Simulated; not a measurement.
# AsNiMn, r2SCAN: a self-consistent calculation at fixed positions

Program: an electronic-structure code (development build), plane waves with its own PAW datasets. The cell is a known structure type with other elements put in, then strained and with its atoms displaced. It was generated, and needn't be a real material.

## Input

Lengths are in Å, energies in eV and positions fractional. Keys for the starting density, mixing and convergence are left out.

```yaml
crystal:
  lattice:
    - [-0.077798, 3.039905, 2.930293]
    - [2.755562, 0.030455, 2.82204]
    - [2.835501, 3.011592, -0.049484]
  atoms:
    - { symbol: As, position: [0.964719, 0.979579, 0.994331] }
    - { symbol: Ni, position: [0.262186, 0.249545, 0.17909] }
    - { symbol: Mn, position: [0.488853, 0.472636, 0.547178] }
kpoints:
  mp_grid: { grid: [5, 6, 5], shift: [0.0, 0.0, 0.0] }
magnetization:
  spin_polarized: false
scf:
  occupations: { method: fermi_dirac, width: 0.0531 }
  lower_state_search: "off"
hamiltonian:
  pseudopotentials: { kind: paw }
  xc: r2scan
basis:
  ecutwfc: 500
```

## Result

- Free energy: -14611.5234 eV per cell, -4870.5078 eV per atom (its zero depends on the PAW datasets)
- Energy extrapolated to zero smearing: -14611.4935 eV per cell
- Valence electrons: 48
- k-points at the start of the run: 76
- Spin: not polarised

Electrons near each atom are the smooth valence density's integral over a sphere (radii in Å: As 1.40, Ni 1.38, Mn 1.40). The spheres may overlap, only waves up to 11 Å⁻¹ are summed, and the values aren't ionic charges.

| Atom | Electrons |
|---|---|
| As 1 | 14.09 |
| Ni 2 | 17.95 |
| Mn 3 | 14.37 |

Long-wave Fourier components of the smooth valence density, as the integral over the cell of the density times exp(-iG·r), in electrons:

| h k l | d, Å | Re | Im |
|---|---|---|---|
| 1 0 0 | 3.447 | -1.68 | -12.8 |
| 0 0 1 | 3.405 | 6.37 | -9.29 |
| 1 1 1 | 3.321 | -6.28 | 17.9 |
| 0 1 0 | 3.276 | -0.23 | -14.7 |
| 1 0 1 | 3.010 | 7.11 | -4.75 |
| 1 1 0 | 2.897 | 5.68 | 6.79 |
| 0 1 1 | 2.831 | 7.50 | -5.47 |
| 2 1 1 | 2.108 | 24.5 | 7.57 |
| 1 0 -1 | 2.083 | 24.0 | -1.24 |
| 0 1 -1 | 2.067 | 24.0 | -0.43 |
| 1 1 2 | 2.064 | 21.3 | 8.16 |
| 1 -1 0 | 2.061 | 25.7 | -0.96 |
| 1 2 1 | 1.971 | 23.1 | 8.09 |
| 2 0 1 | 1.817 | -3.80 | 13.1 |

This state isn't known to be the ground state. Spin polarisation was switched off, and a magnetic state may lie much lower.
